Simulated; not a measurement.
# MnNbF6, PBE +U: a self-consistent calculation at fixed positions

Program: an electronic-structure code (development build), plane waves with its own PAW datasets. The cell is strained, with displaced atoms. It was generated, and needn't be a real material.

## Input

Lengths are in Å, energies in eV and positions fractional. Keys for the starting density, mixing and convergence are left out.

```yaml
crystal:
  lattice:
    - [5.128662, -0.011962, 0.116657]
    - [-2.57469, 4.800221, -0.170326]
    - [0.110883, -3.311424, 4.96225]
  atoms:
    - { symbol: Mn, position: [0.49536, 0.989825, 0.488671], spin: 4.5 }
    - { symbol: Nb, position: [0.006851, 0.006159, 0.998756], spin: -1.0 }
    - { symbol: F, position: [0.336365, 0.478521, 0.240051], spin: 0.0 }
    - { symbol: F, position: [0.759204, 0.104174, 0.244872], spin: 0.0 }
    - { symbol: F, position: [0.140037, 0.901191, 0.245025], spin: 0.0 }
    - { symbol: F, position: [0.656936, 0.527048, 0.762241], spin: 0.0 }
    - { symbol: F, position: [0.245194, 0.897765, 0.757859], spin: 0.0 }
    - { symbol: F, position: [0.859416, 0.095382, 0.757646], spin: 0.0 }
kpoints:
  mp_grid: { grid: [4, 5, 4], shift: [0.5, 0.5, 0.0] }
magnetization:
  spin_polarized: true
scf:
  occupations: { method: fermi_dirac, width: 0.0652 }
hamiltonian:
  pseudopotentials: { kind: paw }
  xc: pbe
  hubbard:
    projectors: all-electron-ortho-atomic
    sites: [{ species: Mn, l: d, u: 6.87, j: 0.98 }]
basis:
  ecutwfc: 420
```

## Result

- Free energy: -13305.7357 eV per cell, -1663.2170 eV per atom (its zero depends on the PAW datasets)
- Energy extrapolated to zero smearing: -13305.7051 eV per cell
- Valence electrons: 70
- k-points at the start of the run: 40
- Spin: collinear
- Total spin moment of the cell: about 4.0 μB

Electrons near each atom are the smooth valence density's integral over a sphere (radii in Å: Mn 1.40, Nb 1.40, F 0.96). The spheres may overlap, only waves up to 11 Å⁻¹ are summed, and the values aren't ionic charges. The spin moments are the program's own, from other spheres that don't overlap.

| Atom | Electrons | Spin moment, μB |
|---|---|---|
| Mn 1 | 14.04 | 4.20 |
| Nb 2 | 11.99 | -0.43 |
| F 3 | 6.78 | -0.01 |
| F 4 | 6.77 | 0.01 |
| F 5 | 6.73 | 0.00 |
| F 6 | 6.74 | -0.01 |
| F 7 | 6.78 | 0.01 |
| F 8 | 6.74 | -0.01 |

Eigenvalues of the Hubbard occupation matrices (spin up; spin down):

- Mn 1 3d: 0.99 0.99 1.00 1.00 1.00; 0.02 0.02 0.02 0.06 0.06

Long-wave Fourier components of the smooth valence density, as the integral over the cell of the density times exp(-iG·r), in electrons:

| h k l | d, Å | Re | Im |
|---|---|---|---|
| 0 0 1 | 4.880 | -1.00 | -0.82 |
| 0 1 -1 | 4.617 | -0.83 | -0.42 |
| 1 0 0 | 4.333 | -1.31 | -0.85 |
| 1 -1 0 | 4.251 | -1.03 | 0.73 |
| 1 -1 1 | 3.958 | 27.3 | 0.83 |
| 0 1 0 | 3.925 | 27.5 | 0.68 |
| 1 0 -1 | 3.814 | 27.0 | -0.45 |
| 0 1 -2 | 2.976 | 10.1 | -1.55 |
| 1 0 1 | 2.866 | 9.53 | 0.47 |
| 1 -1 -1 | 2.764 | 10.2 | -1.48 |
| 1 -2 1 | 2.714 | 2.16 | -0.13 |
| 1 1 -1 | 2.707 | 1.92 | -0.26 |
| 2 -1 0 | 2.562 | 2.20 | 0.08 |
| 1 -1 2 | 2.529 | -4.45 | -1.18 |

This state isn't known to be the ground state.
